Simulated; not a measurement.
# Os2Cu6P5, a composed functional: a self-consistent calculation at fixed positions

Program: an electronic-structure code (development build), plane waves with its own PAW datasets. The cell is a known structure type with other elements put in, at an estimated volume. It was generated, and needn't be a real material.

## Input

Lengths are in Å, energies in eV and positions fractional. Keys for the starting density, mixing and convergence are left out.

```yaml
crystal:
  lattice:
    - [0.0, 3.866139, 0.0]
    - [3.866139, 0.0, 0.0]
    - [1.933069, 1.933069, -11.677266]
  atoms:
    - { symbol: Os, position: [0.35104, 0.35104, 0.29792] }
    - { symbol: Os, position: [0.64896, 0.64896, 0.70208] }
    - { symbol: Cu, position: [0.05232, 0.55232, 0.89536] }
    - { symbol: Cu, position: [0.55232, 0.05232, 0.89536] }
    - { symbol: Cu, position: [0.94768, 0.44768, 0.10464] }
    - { symbol: Cu, position: [0.44768, 0.94768, 0.10464] }
    - { symbol: Cu, position: [0.75, 0.25, 0.5] }
    - { symbol: Cu, position: [0.25, 0.75, 0.5] }
    - { symbol: P, position: [0.5, 0.5, 0.0] }
    - { symbol: P, position: [0.1057, 0.1057, 0.7886] }
    - { symbol: P, position: [0.8943, 0.8943, 0.2114] }
    - { symbol: P, position: [0.1971, 0.1971, 0.6058] }
    - { symbol: P, position: [0.8029, 0.8029, 0.3942] }
kpoints:
  mp_grid: { grid: [5, 5, 2], shift: [0.0, 0.0, 0.5] }
magnetization:
  spin_polarized: false
scf:
  occupations: { method: fermi_dirac }
  lower_state_search: "off"
hamiltonian:
  pseudopotentials: { kind: paw }
  xc: { exchange: r2scan, correlation: pbe }
basis:
  ecutwfc: 500
```

## Result

- Free energy: -66363.4533 eV per cell, -5104.8810 eV per atom (its zero depends on the PAW datasets)
- Energy extrapolated to zero smearing: -66363.3240 eV per cell
- Valence electrons: 171
- k-points at the start of the run: 15
- Spin: not polarised

Electrons near each atom are the smooth valence density's integral over a sphere (radii in Å: Os 1.40, Cu 1.40, P 1.39). The spheres may overlap, only waves up to 11 Å⁻¹ are summed, and the values aren't ionic charges.

| Atom | Electrons |
|---|---|
| Os 1 | 14.53 |
| Os 2 | 14.53 |
| Cu 3 | 19.17 |
| Cu 4 | 19.17 |
| Cu 5 | 19.17 |
| Cu 6 | 19.17 |
| Cu 7 | 19.09 |
| Cu 8 | 19.09 |
| P 9 | 5.22 |
| P 10 | 5.02 |
| P 11 | 5.02 |
| P 12 | 5.00 |
| P 13 | 5.00 |

Long-wave Fourier components of the smooth valence density, as its integral over the cell times exp(-iG·r), in electrons:

| h k l | d, Å | Re | Im |
|---|---|---|---|
| 0 0 1 | 11.677 | 12.2 | 0.00 |
| 0 0 2 | 5.839 | 29.2 | 0.00 |
| 0 0 3 | 3.892 | -38.0 | 0.00 |
| 0 1 0 | 3.814 | -10.1 | 0.00 |
| 0 1 1 | 3.814 | -10.1 | 0.00 |
| 1 0 0 | 3.814 | -10.1 | 0.00 |
| 1 0 1 | 3.814 | -10.1 | 0.00 |
| 0 1 2 | 3.463 | 11.6 | 0.00 |
| 0 1 -1 | 3.463 | 11.6 | 0.00 |
| 1 0 2 | 3.463 | 11.6 | 0.00 |
| 1 0 -1 | 3.463 | 11.6 | 0.00 |
| 0 1 3 | 2.978 | -1.13 | 0.00 |
| 0 1 -2 | 2.978 | -1.13 | 0.00 |
| 1 0 3 | 2.978 | -1.13 | 0.00 |

This state isn't known to be the ground state.
